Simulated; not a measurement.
# GeMnNi2, a composed functional: a self-consistent calculation at fixed positions

Program: an electronic-structure code (development build), plane waves with its own PAW datasets. The cell is a known structure type with other elements put in, then strained and with its atoms displaced. It was generated, and needn't be a real material.

## Input

Lengths are in Å, energies in eV and positions fractional. Keys for the starting density, mixing and convergence are left out.

```yaml
crystal:
  lattice:
    - [0.003105, 2.816885, 2.845562]
    - [2.820024, 0.005443, 2.843224]
    - [2.815599, 2.810121, 0.009868]
  atoms:
    - { symbol: Ge, position: [0.493055, 0.503208, 0.50316] }
    - { symbol: Mn, position: [0.984686, 0.997037, 0.009021] }
    - { symbol: Ni, position: [0.236356, 0.246666, 0.258428] }
    - { symbol: Ni, position: [0.742194, 0.745694, 0.759525] }
kpoints:
  mp_grid: { grid: [6, 6, 6], shift: [0.5, 0.5, 0.5] }
magnetization:
  spin_polarized: false
scf:
  occupations: { method: fermi_dirac, width: 0.1471 }
  lower_state_search: "off"
hamiltonian:
  pseudopotentials: { kind: paw }
  xc: { exchange: r2scan, correlation: pbe }
basis:
  ecutwfc: 500
```

## Result

- Free energy: -19894.4183 eV per cell, -4973.6046 eV per atom (its zero depends on the PAW datasets)
- Energy extrapolated to zero smearing: -19894.1888 eV per cell
- Valence electrons: 65
- k-points at the start of the run: 108
- Spin: not polarised

Electrons near each atom are the smooth valence density's integral over a sphere (radii in Å: Ge 1.40, Mn 1.40, Ni 1.38). The spheres may overlap, only waves up to 11 Å⁻¹ are summed, and the values aren't ionic charges.

| Atom | Electrons |
|---|---|
| Ge 1 | 13.39 |
| Mn 2 | 14.91 |
| Ni 3 | 18.11 |
| Ni 4 | 18.11 |

Long-wave Fourier components of the smooth valence density, as the integral over the cell of the density times exp(-iG·r), in electrons:

| h k l | d, Å | Re | Im |
|---|---|---|---|
| 1 1 1 | 3.266 | 0.29 | 0.59 |
| 1 0 0 | 3.261 | 1.32 | 0.65 |
| 0 1 0 | 3.257 | 0.76 | 0.41 |
| 0 0 1 | 3.251 | 0.92 | -0.43 |
| 1 1 0 | 2.839 | -7.12 | -1.06 |
| 0 1 1 | 2.816 | -7.15 | 0.10 |
| 1 0 1 | 2.811 | -7.15 | 0.33 |
| 1 2 1 | 2.002 | 35.7 | 1.69 |
| 2 1 1 | 2.002 | 35.5 | 3.64 |
| 1 0 -1 | 1.997 | 35.4 | 4.18 |
| 0 1 -1 | 1.993 | 35.5 | 2.24 |
| 1 -1 0 | 1.990 | 35.5 | 1.94 |
| 1 1 2 | 1.989 | 35.5 | -0.55 |
| 2 2 1 | 1.713 | 0.41 | 0.99 |

This state isn't known to be the ground state. Spin polarisation was switched off, and a magnetic state may lie much lower.
